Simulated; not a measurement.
# Si2O4, a composed functional: a self-consistent calculation at fixed positions

Program: an electronic-structure code (development build), plane waves with its own PAW datasets. The cell matches entry 9007150 of the Crystallography Open Database, at 0.971 times its volume per atom.

## Input

Lengths are in Å, energies in eV and positions fractional. Keys for the starting density, mixing and convergence are left out.

```yaml
crystal:
  lattice:
    - [4.14036922, 0.0, 0.0]
    - [0.0, 4.14036922, 0.0]
    - [0.0, 0.0, 2.64016369]
  atoms:
    - { symbol: Si, position: [0.0, 0.0, 0.0] }
    - { symbol: Si, position: [0.5, 0.5, 0.5] }
    - { symbol: O, position: [0.3063, 0.3063, 0.0] }
    - { symbol: O, position: [0.1937, 0.8063, 0.5] }
    - { symbol: O, position: [0.6937, 0.6937, 0.0] }
    - { symbol: O, position: [0.8063, 0.1937, 0.5] }
kpoints:
  mp_grid: { grid: [4, 4, 7], shift: [0.5, 0.5, 0.0] }
magnetization:
  spin_polarized: false
scf:
  occupations: { method: gaussian, width: 0.0182 }
  lower_state_search: "off"
hamiltonian:
  pseudopotentials: { kind: paw }
  xc: { exchange: b88, correlation: pbe }
basis:
  ecutwfc: 420
```

## Result

- Free energy: -3557.1191 eV per cell, -592.8532 eV per atom (its zero depends on the PAW datasets)
- Energy extrapolated to zero smearing: -3557.1191 eV per cell
- Valence electrons: 32
- k-points at the start of the run: 12
- Spin: not polarised

Electrons near each atom are the smooth valence density's integral over a sphere (radii in Å: Si 1.40, O 0.95). The spheres may overlap, only waves up to 11 Å⁻¹ are summed, and the values aren't ionic charges.

| Atom | Electrons |
|---|---|
| Si 1 | 6.86 |
| Si 2 | 6.86 |
| O 3 | 6.04 |
| O 4 | 6.04 |
| O 5 | 6.04 |
| O 6 | 6.04 |

Long-wave Fourier components of the smooth valence density, as its integral over the cell times exp(-iG·r), in electrons:

| h k l | d, Å | Re | Im |
|---|---|---|---|
| 1 1 0 | 2.928 | 3.79 | 0.00 |
| 1 -1 0 | 2.928 | 3.79 | 0.00 |
| 0 1 1 | 2.226 | -4.44 | 0.00 |
| 0 1 -1 | 2.226 | -4.44 | 0.00 |
| 1 0 1 | 2.226 | -4.44 | 0.00 |
| 1 0 -1 | 2.226 | -4.44 | 0.00 |
| 0 2 0 | 2.070 | -9.48 | 0.00 |
| 2 0 0 | 2.070 | -9.48 | 0.00 |
| 1 1 1 | 1.961 | -10.7 | 0.00 |
| 1 1 -1 | 1.961 | -10.7 | 0.00 |
| 1 -1 1 | 1.961 | 10.7 | 0.00 |
| 1 -1 -1 | 1.961 | 10.7 | 0.00 |
| 1 2 0 | 1.852 | 6.84 | 0.00 |
| 1 -2 0 | 1.852 | -6.84 | 0.00 |

This state isn't known to be the ground state.
